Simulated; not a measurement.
# BiErSn6Ni2Sr2, r2SCAN: a self-consistent calculation at fixed positions

Program: an electronic-structure code (development build), plane waves with its own PAW datasets. The cell is a stack of two films. It was generated, and needn't be a real material.

## Input

Lengths are in Å, energies in eV and positions fractional. Keys for the starting density, mixing and convergence are left out.

```yaml
crystal:
  lattice:
    - [4.611952, -0.008429, -0.003097]
    - [-0.008429, 4.620159, 0.003837]
    - [-0.010389, 0.012868, 15.544639]
  atoms:
    - { symbol: Bi, position: [0.363542, 0.78455, 0.102998] }
    - { symbol: Er, position: [0.867694, 0.277428, 0.086628], spin: 3.0 }
    - { symbol: Sn, position: [0.036343, 0.15126, 0.262182] }
    - { symbol: Sn, position: [0.512252, 0.621409, 0.655137] }
    - { symbol: Sn, position: [0.544515, 0.608923, 0.269632] }
    - { symbol: Sn, position: [0.048214, 0.148934, 0.645984] }
    - { symbol: Sn, position: [0.037447, 0.66635, 0.50759] }
    - { symbol: Sn, position: [0.544521, 0.127146, 0.900637] }
    - { symbol: Ni, position: [0.060512, 0.616317, 0.334348], spin: 2.0 }
    - { symbol: Ni, position: [0.545187, 0.154765, 0.729924], spin: 2.0 }
    - { symbol: Sr, position: [0.563607, 0.140004, 0.464097] }
    - { symbol: Sr, position: [0.042685, 0.639966, 0.854578] }
kpoints:
  mp_grid: { grid: [4, 4, 2], shift: [0.0, 0.5, 0.0] }
magnetization:
  spin_polarized: true
scf:
  occupations: { method: fermi_dirac }
hamiltonian:
  pseudopotentials: { kind: paw }
  xc: r2scan
basis:
  ecutwfc: 500
```

## Result

- Free energy: -79546.9623 eV per cell, -6628.9135 eV per atom (its zero depends on the PAW datasets)
- Energy extrapolated to zero smearing: -79546.8305 eV per cell
- Valence electrons: 177
- k-points at the start of the run: 16
- Spin: collinear
- Total spin moment of the cell: about 2.7 μB

Electrons near each atom are the smooth valence density's integral over a sphere (radii in Å: Bi 1.40, Er 1.40, Sn 1.40, Ni 1.38, Sr 1.40). The spheres may overlap, only waves up to 11 Å⁻¹ are summed, and the values aren't ionic charges. The spin moments are the program's own, from other spheres that don't overlap.

| Atom | Electrons | Spin moment, μB |
|---|---|---|
| Bi 1 | 12.97 | -0.02 |
| Er 2 | 19.79 | 2.76 |
| Sn 3 | 12.34 | 0.00 |
| Sn 4 | 12.26 | 0.00 |
| Sn 5 | 12.34 | 0.00 |
| Sn 6 | 12.24 | 0.00 |
| Sn 7 | 12.28 | 0.00 |
| Sn 8 | 12.27 | -0.01 |
| Ni 9 | 17.74 | -0.01 |
| Ni 10 | 17.62 | 0.00 |
| Sr 11 | 8.02 | 0.00 |
| Sr 12 | 7.99 | 0.00 |

Long-wave Fourier components of the smooth valence density, as its integral over the cell times exp(-iG·r), in electrons:

| h k l | d, Å | Re | Im |
|---|---|---|---|
| 0 0 1 | 15.545 | -5.91 | -8.57 |
| 0 0 2 | 7.772 | -22.7 | -16.2 |
| 0 0 3 | 5.181 | 18.1 | -5.74 |
| 0 1 0 | 4.620 | -4.78 | -10.8 |
| 1 0 0 | 4.612 | 4.20 | 2.74 |
| 0 1 1 | 4.431 | 27.1 | 3.12 |
| 0 1 -1 | 4.427 | -7.23 | -36.0 |
| 1 0 -1 | 4.423 | -4.73 | 39.0 |
| 1 0 1 | 4.420 | -14.8 | -20.1 |
| 0 1 2 | 3.974 | -12.5 | -1.85 |
| 0 1 -2 | 3.969 | 14.6 | 11.4 |
| 1 0 -2 | 3.969 | 6.84 | -1.37 |
| 1 0 2 | 3.964 | 16.4 | 8.18 |
| 0 0 4 | 3.886 | -9.94 | -14.6 |

This state isn't known to be the ground state. An open f shell has many self-consistent states, and a run often ends in a higher one.
